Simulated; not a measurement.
# Ni2F4, r2SCAN +U: a self-consistent calculation at fixed positions

Program: an electronic-structure code (development build), plane waves with its own PAW datasets. The cell matches entry 2100985 of the Crystallography Open Database, at 1.041 times its volume per atom.

## Input

Lengths are in Å, energies in eV and positions fractional. Keys for the starting density, mixing and convergence are left out.

```yaml
crystal:
  lattice:
    - [4.71247778, 0.0, 0.0]
    - [0.0, 4.71247778, 0.0]
    - [0.0, 0.0, 3.12523313]
  atoms:
    - { symbol: Ni, position: [0.0, 0.0, 0.0], spin: 2.0 }
    - { symbol: Ni, position: [0.5, 0.5, 0.5], spin: -2.0 }
    - { symbol: F, position: [0.30356, 0.30356, 0.0], spin: 0.0 }
    - { symbol: F, position: [0.19644, 0.80356, 0.5], spin: 0.0 }
    - { symbol: F, position: [0.69644, 0.69644, 0.0], spin: 0.0 }
    - { symbol: F, position: [0.80356, 0.19644, 0.5], spin: 0.0 }
kpoints:
  mp_grid: { grid: [4, 4, 6], shift: [0.5, 0.5, 0.5] }
magnetization:
  spin_polarized: true
scf:
  occupations: { method: gaussian, width: 0.0197 }
hamiltonian:
  pseudopotentials: { kind: paw }
  xc: r2scan
  hubbard:
    projectors: all-electron-ortho-atomic
    sites: [{ species: Ni, l: d, u_eff: 6.5 }]
basis:
  ecutwfc: 500
```

## Result

- Free energy: -14930.3255 eV per cell, -2488.3876 eV per atom (its zero depends on the PAW datasets)
- Energy extrapolated to zero smearing: -14930.3255 eV per cell
- Valence electrons: 64
- k-points at the start of the run: 18
- Spin: collinear
- Total spin moment of the cell: about 0.0 μB

Electrons near each atom are the smooth valence density's integral over a sphere (radii in Å: Ni 1.38, F 0.96). The spheres may overlap, only waves up to 11 Å⁻¹ are summed, and the values aren't ionic charges. The spin moments are the program's own, from other spheres that don't overlap.

| Atom | Electrons | Spin moment, μB |
|---|---|---|
| Ni 1 | 17.39 | 1.80 |
| Ni 2 | 17.39 | -1.80 |
| F 3 | 6.78 | -0.02 |
| F 4 | 6.78 | 0.02 |
| F 5 | 6.78 | -0.02 |
| F 6 | 6.78 | 0.02 |

Long-wave Fourier components of the smooth valence density, as its integral over the cell times exp(-iG·r), in electrons:

| h k l | d, Å | Re | Im |
|---|---|---|---|
| 1 1 0 | 3.332 | 30.4 | 0.00 |
| 1 -1 0 | 3.332 | 30.4 | 0.00 |
| 0 1 1 | 2.604 | 18.3 | 0.00 |
| 0 1 -1 | 2.604 | 18.3 | 0.00 |
| 1 0 1 | 2.604 | 18.3 | 0.00 |
| 1 0 -1 | 2.604 | 18.3 | 0.00 |
| 0 2 0 | 2.356 | 8.97 | 0.00 |
| 2 0 0 | 2.356 | 8.97 | 0.00 |
| 1 1 1 | 2.280 | -16.2 | 0.00 |
| 1 1 -1 | 2.280 | -16.2 | 0.00 |
| 1 -1 1 | 2.280 | 16.2 | 0.00 |
| 1 -1 -1 | 2.280 | 16.2 | 0.00 |
| 1 2 0 | 2.107 | 9.96 | 0.00 |
| 1 -2 0 | 2.107 | -9.96 | 0.00 |

This state isn't known to be the ground state.
